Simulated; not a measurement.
# B2N2, a composed functional: a self-consistent calculation at fixed positions

Program: an electronic-structure code (development build), plane waves with its own PAW datasets. The cell is strained, with displaced atoms. It was generated, and needn't be a real material.

## Input

Lengths are in Å, energies in eV and positions fractional. Keys for the starting density, mixing and convergence are left out.

```yaml
crystal:
  lattice:
    - [1.313099, 2.235176, 0.003946]
    - [-1.238827, 2.192295, -0.003551]
    - [0.019477, 0.000592, 6.796991]
  atoms:
    - { symbol: B, position: [0.016739, 0.040489, 0.505816] }
    - { symbol: B, position: [0.285893, 0.377509, 0.000965] }
    - { symbol: "N", position: [0.001349, 0.058889, 0.994083] }
    - { symbol: "N", position: [0.387608, 0.308829, 0.468459] }
kpoints:
  mp_grid: { grid: [5, 6, 2], shift: [0, 0, 0] }
magnetization:
  spin_polarized: false
scf:
  occupations: { method: fermi_dirac }
hamiltonian:
  pseudopotentials: { kind: paw }
  xc: { exchange: pbesol, correlation: pbesol, exx: { coeff: 0.177 } }
basis:
  ecutwfc: 420
```

## Result

The hybrid ran on the mesh above. Its free energy and density were then corrected to a 8×8×3 mesh, by adding the change that a PBEsol run showed between the two meshes.

- Free energy: -1070.1798 eV per cell, -267.5449 eV per atom (its zero depends on the PAW datasets)
- Valence electrons: 16
- k-points at the start of the run: 32
- Spin: not polarised

Electrons near each atom are the smooth valence density's integral over a sphere (radii in Å: B 1.15, N 1.02). The spheres may overlap, only waves up to 11 Å⁻¹ are summed, and the values aren't ionic charges.

| Atom | Electrons |
|---|---|
| B 1 | 4.09 |
| B 2 | 4.32 |
| N 3 | 5.47 |
| N 4 | 5.38 |

Long-wave Fourier components of the smooth valence density, as its integral over the cell times exp(-iG·r), in electrons:

| h k l | d, Å | Re | Im |
|---|---|---|---|
| 0 0 1 | 6.797 | 0.10 | -0.70 |
| 0 0 2 | 3.398 | 10.2 | 1.66 |
| 0 0 3 | 2.266 | 0.43 | -1.07 |
| 1 0 0 | 2.243 | 1.13 | -2.45 |
| 1 1 0 | 2.213 | 1.76 | 1.72 |
| 0 1 0 | 2.179 | 1.58 | -3.78 |
| 1 0 1 | 2.133 | 3.21 | 1.38 |
| 1 0 -1 | 2.127 | 3.78 | 0.53 |
| 1 1 1 | 2.104 | 2.57 | -2.19 |
| 1 1 -1 | 2.104 | 1.68 | -2.63 |
| 0 1 -1 | 2.078 | 2.41 | 0.77 |
| 0 1 1 | 2.072 | 1.66 | 1.23 |
| 1 0 2 | 1.876 | 1.37 | -2.03 |
| 1 0 -2 | 1.867 | 0.42 | -1.24 |

This state isn't known to be the ground state.
